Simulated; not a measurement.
# Cu4, PBE: a self-consistent calculation at fixed positions

Program: an electronic-structure code (development build), plane waves with its own PAW datasets. The cell is strained, with displaced atoms. It was generated, and needn't be a real material.

## Input

Lengths are in Å, energies in eV and positions fractional. Keys for the starting density, mixing and convergence are left out.

```yaml
crystal:
  lattice:
    - [-1.833028, 1.907106, 3.56559]
    - [1.770069, -1.688512, 3.424814]
    - [1.767002, 1.763262, 0.038909]
  atoms:
    - { symbol: Cu, position: [0.049249, 0.957129, 0.048116] }
    - { symbol: Cu, position: [0.03886, 0.492693, 0.559652] }
    - { symbol: Cu, position: [0.539097, 0.00231, 0.53081] }
    - { symbol: Cu, position: [0.520125, 0.506481, 0.98522] }
kpoints:
  mp_grid: { grid: [4, 5, 7], shift: [0.5, 0.5, 0.5] }
magnetization:
  spin_polarized: false
scf:
  occupations: { method: fermi_dirac }
  lower_state_search: "off"
hamiltonian:
  pseudopotentials: { kind: paw }
  xc: pbe
basis:
  ecutwfc: 420
```

## Result

- Free energy: -26500.2718 eV per cell, -6625.0680 eV per atom (its zero depends on the PAW datasets)
- Energy extrapolated to zero smearing: -26500.2517 eV per cell
- Valence electrons: 76
- k-points at the start of the run: 70
- Spin: not polarised

Electrons near each atom are the smooth valence density's integral over a sphere (radii in Å: Cu 1.40). The spheres may overlap, only waves up to 11 Å⁻¹ are summed, and the values aren't ionic charges.

| Atom | Electrons |
|---|---|
| Cu 1 | 19.00 |
| Cu 2 | 19.01 |
| Cu 3 | 18.99 |
| Cu 4 | 18.99 |

Long-wave Fourier components of the smooth valence density, as its integral over the cell times exp(-iG·r), in electrons:

| h k l | d, Å | Re | Im |
|---|---|---|---|
| 1 0 0 | 4.224 | -0.65 | -2.92 |
| 0 1 0 | 4.004 | -0.56 | 4.00 |
| 1 1 0 | 3.490 | 0.60 | 3.85 |
| 1 -1 0 | 2.542 | -1.32 | -1.58 |
| 0 0 1 | 2.495 | 0.51 | 4.68 |
| 1 0 1 | 2.164 | -1.09 | -4.66 |
| 2 1 0 | 2.162 | -0.55 | -1.30 |
| 0 1 1 | 2.138 | -0.37 | -2.40 |
| 1 0 -1 | 2.133 | 0.37 | 0.33 |
| 2 0 0 | 2.112 | 41.9 | -20.9 |
| 0 1 -1 | 2.098 | -2.61 | 10.7 |
| 1 2 0 | 2.072 | 0.24 | 6.44 |
| 1 1 1 | 2.061 | 42.7 | -16.1 |
| 0 2 0 | 2.002 | 43.7 | 5.60 |

This state isn't known to be the ground state.
